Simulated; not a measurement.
# Y4Ag4Mg2, r2SCAN: a self-consistent calculation at fixed positions

Program: an electronic-structure code (development build), plane waves with its own PAW datasets. The cell is a known structure type with other elements put in, then strained and with its atoms displaced. It was generated, and needn't be a real material.

## Input

Lengths are in Å, energies in eV and positions fractional. Keys for the starting density, mixing and convergence are left out.

```yaml
crystal:
  lattice:
    - [7.563274, -0.150769, -0.152865]
    - [-0.150769, 8.053317, -0.003413]
    - [-0.074982, -0.001674, 3.784254]
  atoms:
    - { symbol: "Y", position: [0.178452, 0.657141, 0.508504] }
    - { symbol: "Y", position: [0.324081, 0.166157, 0.43832] }
    - { symbol: "Y", position: [0.823796, 0.331584, 0.527245] }
    - { symbol: "Y", position: [0.688121, 0.843514, 0.487317] }
    - { symbol: Ag, position: [0.36919, 0.872164, 0.985594] }
    - { symbol: Ag, position: [0.112413, 0.376722, 0.997612] }
    - { symbol: Ag, position: [0.598761, 0.115241, 0.010906] }
    - { symbol: Ag, position: [0.86749, 0.613884, 0.055706] }
    - { symbol: Mg, position: [0.990765, 0.029204, 0.961051] }
    - { symbol: Mg, position: [0.498557, 0.490312, 0.997473] }
kpoints:
  mp_grid: { grid: [3, 3, 5], shift: [0.0, 0.0, 0.5] }
magnetization:
  spin_polarized: false
scf:
  occupations: { method: fermi_dirac }
  lower_state_search: "off"
hamiltonian:
  pseudopotentials: { kind: paw }
  xc: r2scan
basis:
  ecutwfc: 500
```

## Result

- Free energy: -49709.4864 eV per cell, -4970.9486 eV per atom (its zero depends on the PAW datasets)
- Energy extrapolated to zero smearing: -49709.3498 eV per cell
- Valence electrons: 140
- k-points at the start of the run: 23
- Spin: not polarised

Electrons near each atom are the smooth valence density's integral over a sphere (radii in Å: Y 1.40, Ag 1.40, Mg 1.40). The spheres may overlap, only waves up to 11 Å⁻¹ are summed, and the values aren't ionic charges.

| Atom | Electrons |
|---|---|
| Y 1 | 8.84 |
| Y 2 | 8.87 |
| Y 3 | 8.87 |
| Y 4 | 8.82 |
| Ag 5 | 18.30 |
| Ag 6 | 18.33 |
| Ag 7 | 18.36 |
| Ag 8 | 18.28 |
| Mg 9 | 8.92 |
| Mg 10 | 8.89 |

Long-wave Fourier components of the smooth valence density, as its integral over the cell times exp(-iG·r), in electrons:

| h k l | d, Å | Re | Im |
|---|---|---|---|
| 0 1 0 | 8.049 | -0.46 | -2.72 |
| 1 0 0 | 7.555 | -0.57 | -0.37 |
| 1 -1 0 | 5.618 | -25.4 | 0.19 |
| 1 1 0 | 5.405 | -26.0 | -2.56 |
| 0 2 0 | 4.024 | 6.74 | -1.75 |
| 0 0 1 | 3.782 | 47.0 | -4.01 |
| 2 0 0 | 3.777 | 3.60 | 2.72 |
| 1 -2 0 | 3.610 | -18.3 | 3.23 |
| 1 2 0 | 3.496 | 17.9 | 2.40 |
| 2 -1 0 | 3.471 | 22.9 | 8.57 |
| 1 0 -1 | 3.437 | -4.89 | -1.94 |
| 0 1 -1 | 3.426 | -1.18 | -5.34 |
| 0 1 1 | 3.420 | 1.12 | 1.05 |
| 2 1 0 | 3.370 | -19.5 | -8.06 |

This state isn't known to be the ground state.
